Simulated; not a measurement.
# MgCl2O2H4, PBE: a self-consistent calculation at fixed positions

Program: an electronic-structure code (development build), plane waves with its own PAW datasets. The cell matches entry 2102790 of the Crystallography Open Database, at 0.976 times its volume per atom.

## Input

Lengths are in Å, energies in eV and positions fractional. Keys for the starting density, mixing and convergence are left out.

```yaml
crystal:
  lattice:
    - [3.684398, 4.25269, 0.0]
    - [3.684398, -4.25269, 0.0]
    - [0.540306, 0.0, -3.581067]
  atoms:
    - { symbol: Mg, position: [0.0, 0.0, 0.0] }
    - { symbol: Cl, position: [0.23723, 0.23723, 0.4412] }
    - { symbol: Cl, position: [0.76277, 0.76277, 0.5588] }
    - { symbol: O, position: [0.2342, 0.7658, 0.0] }
    - { symbol: O, position: [0.7658, 0.2342, 0.0] }
    - { symbol: H, position: [0.40955, 0.80195, 0.977] }
    - { symbol: H, position: [0.19805, 0.59045, 0.023] }
    - { symbol: H, position: [0.59045, 0.19805, 0.023] }
    - { symbol: H, position: [0.80195, 0.40955, 0.977] }
kpoints:
  mp_grid: { grid: [3, 3, 5], shift: [0.5, 0.5, 0.5] }
magnetization:
  spin_polarized: false
scf:
  occupations: { method: fermi_dirac }
  lower_state_search: "off"
hamiltonian:
  pseudopotentials: { kind: paw }
  xc: pbe
basis:
  ecutwfc: 420
```

## Result

- Free energy: -5287.8099 eV per cell, -587.5344 eV per atom (its zero depends on the PAW datasets)
- Energy extrapolated to zero smearing: -5287.8099 eV per cell
- Valence electrons: 40
- k-points at the start of the run: 16
- Spin: not polarised

Electrons near each atom are the smooth valence density's integral over a sphere (radii in Å: Mg 1.40, Cl 1.28, O 0.95, H 0.66). The spheres may overlap, only waves up to 11 Å⁻¹ are summed, and the values aren't ionic charges.

| Atom | Electrons |
|---|---|
| Mg 1 | 9.38 |
| Cl 2 | 6.28 |
| Cl 3 | 6.28 |
| O 4 | 6.03 |
| O 5 | 6.03 |
| H 6 | 1.03 |
| H 7 | 1.03 |
| H 8 | 1.03 |
| H 9 | 1.03 |

Long-wave Fourier components of the smooth valence density, as its integral over the cell times exp(-iG·r), in electrons:

| h k l | d, Å | Re | Im |
|---|---|---|---|
| 0 1 0 | 5.534 | 9.90 | 0.00 |
| 1 0 0 | 5.534 | 9.90 | 0.00 |
| 1 -1 0 | 4.253 | 5.72 | 0.00 |
| 1 1 0 | 3.643 | 9.57 | 0.00 |
| 0 0 1 | 3.581 | 11.3 | 0.00 |
| 0 1 1 | 3.175 | 4.21 | 0.00 |
| 1 0 1 | 3.175 | 4.21 | 0.00 |
| 0 1 -1 | 2.862 | 9.27 | 0.00 |
| 1 0 -1 | 2.862 | 9.27 | 0.00 |
| 1 1 1 | 2.769 | 21.5 | 0.00 |
| 0 2 0 | 2.767 | -8.23 | 0.00 |
| 2 0 0 | 2.767 | -8.23 | 0.00 |
| 1 -1 1 | 2.739 | -8.54 | 0.00 |
| 1 -1 -1 | 2.739 | -8.54 | 0.00 |

This state isn't known to be the ground state.
